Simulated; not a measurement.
# GeIn2Er, r2SCAN: a self-consistent calculation at fixed positions

Program: an electronic-structure code (development build), plane waves with its own PAW datasets. The cell is a known structure type with other elements put in, then strained and with its atoms displaced. It was generated, and needn't be a real material.

## Input

Lengths are in Å, energies in eV and positions fractional. Keys for the starting density, mixing and convergence are left out.

```yaml
crystal:
  lattice:
    - [0.028165, 3.500903, 3.489324]
    - [3.482963, 0.029117, 3.488373]
    - [3.523477, 3.540467, -0.011398]
  atoms:
    - { symbol: Ge, position: [0.527849, 0.465887, 0.510358] }
    - { symbol: In, position: [0.259377, 0.268159, 0.22098] }
    - { symbol: In, position: [0.742658, 0.770725, 0.763168] }
    - { symbol: Er, position: [0.96862, 0.020341, 0.006591] }
kpoints:
  mp_grid: { grid: [5, 5, 5], shift: [0.0, 0.5, 0.5] }
magnetization:
  spin_polarized: false
scf:
  occupations: { method: fermi_dirac, width: 0.0154 }
  lower_state_search: standard
hamiltonian:
  pseudopotentials: { kind: paw }
  xc: r2scan
basis:
  ecutwfc: 500
```

## Result

- Free energy: -27623.0540 eV per cell, -6905.7635 eV per atom (its zero depends on the PAW datasets)
- Energy extrapolated to zero smearing: -27623.0408 eV per cell
- Valence electrons: 62
- k-points at the start of the run: 63
- Spin: not polarised

Electrons near each atom are the smooth valence density's integral over a sphere (radii in Å: Ge 1.40, In 1.40, Er 1.40). The spheres may overlap, only waves up to 11 Å⁻¹ are summed, and the values aren't ionic charges.

| Atom | Electrons |
|---|---|
| Ge 1 | 12.83 |
| In 2 | 11.61 |
| In 3 | 11.62 |
| Er 4 | 20.17 |

Long-wave Fourier components of the smooth valence density, as its integral over the cell times exp(-iG·r), in electrons:

| h k l | d, Å | Re | Im |
|---|---|---|---|
| 0 0 1 | 4.073 | 8.40 | 0.13 |
| 1 1 1 | 4.055 | 4.22 | 0.91 |
| 1 0 0 | 4.012 | 4.69 | 5.31 |
| 0 1 0 | 4.010 | 6.10 | -4.56 |
| 1 0 1 | 3.506 | 8.86 | -0.71 |
| 1 1 0 | 3.494 | 9.40 | 3.73 |
| 0 1 1 | 3.489 | 9.14 | 0.07 |
| 1 1 2 | 2.497 | 33.6 | -1.30 |
| 0 1 -1 | 2.478 | 33.0 | -0.86 |
| 1 0 -1 | 2.473 | 33.0 | 1.37 |
| 2 1 1 | 2.471 | 33.0 | 0.07 |
| 1 2 1 | 2.465 | 33.0 | -2.12 |
| 1 -1 0 | 2.449 | 31.9 | 2.21 |
| 1 0 2 | 2.126 | 1.55 | 3.34 |

This state isn't known to be the ground state.
